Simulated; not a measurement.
# Sb2Au4, PBE: a self-consistent calculation at fixed positions

Program: an electronic-structure code (development build), plane waves with its own PAW datasets. The cell is a known structure type with other elements put in, then strained and with its atoms displaced. It was generated, and needn't be a real material.

## Input

Lengths are in Å, energies in eV and positions fractional. Keys for the starting density, mixing and convergence are left out.

```yaml
crystal:
  lattice:
    - [-0.094213, 3.86347, 3.904275]
    - [3.964557, -0.10473, 3.914792]
    - [3.926853, 3.836283, -0.067026]
  atoms:
    - { symbol: Sb, position: [0.959713, 0.0115, 0.026388] }
    - { symbol: Sb, position: [0.224783, 0.326008, 0.197777] }
    - { symbol: Au, position: [0.612803, 0.677775, 0.627457] }
    - { symbol: Au, position: [0.138696, 0.648476, 0.587481] }
    - { symbol: Au, position: [0.696947, 0.605733, 0.070906] }
    - { symbol: Au, position: [0.563874, 0.074628, 0.684684] }
kpoints:
  mp_grid: { grid: [4, 4, 4], shift: [0.0, 0.0, 0.5] }
magnetization:
  spin_polarized: false
scf:
  occupations: { method: fermi_dirac }
  lower_state_search: "off"
hamiltonian:
  pseudopotentials: { kind: paw }
  xc: pbe
basis:
  ecutwfc: 420
```

## Result

- Free energy: -65563.3088 eV per cell, -10927.2181 eV per atom (its zero depends on the PAW datasets)
- Energy extrapolated to zero smearing: -65563.2837 eV per cell
- Valence electrons: 106
- k-points at the start of the run: 32
- Spin: not polarised

Electrons near each atom are the smooth valence density's integral over a sphere (radii in Å: Sb 1.40, Au 1.40). The spheres may overlap, only waves up to 11 Å⁻¹ are summed, and the values aren't ionic charges.

| Atom | Electrons |
|---|---|
| Sb 1 | 12.92 |
| Sb 2 | 12.93 |
| Au 3 | 18.23 |
| Au 4 | 17.90 |
| Au 5 | 18.11 |
| Au 6 | 18.20 |

Long-wave Fourier components of the smooth valence density, as its integral over the cell times exp(-iG·r), in electrons:

| h k l | d, Å | Re | Im |
|---|---|---|---|
| 0 1 0 | 4.615 | -7.97 | 17.4 |
| 1 0 0 | 4.597 | -7.82 | 10.1 |
| 0 0 1 | 4.556 | -0.86 | 13.5 |
| 1 1 1 | 4.453 | -3.50 | -15.9 |
| 0 1 1 | 3.991 | -9.30 | -1.55 |
| 1 1 0 | 3.942 | -13.7 | 2.75 |
| 1 0 1 | 3.900 | 1.65 | -4.23 |
| 1 -1 0 | 2.837 | 12.0 | 4.62 |
| 1 0 -1 | 2.825 | 16.7 | 22.0 |
| 0 1 -1 | 2.801 | 15.5 | -17.4 |
| 1 2 1 | 2.784 | 19.5 | -4.71 |
| 2 1 1 | 2.745 | 12.5 | 8.88 |
| 1 1 2 | 2.744 | 16.5 | 2.86 |
| 1 -1 -1 | 2.427 | 21.0 | 14.5 |

This state isn't known to be the ground state.
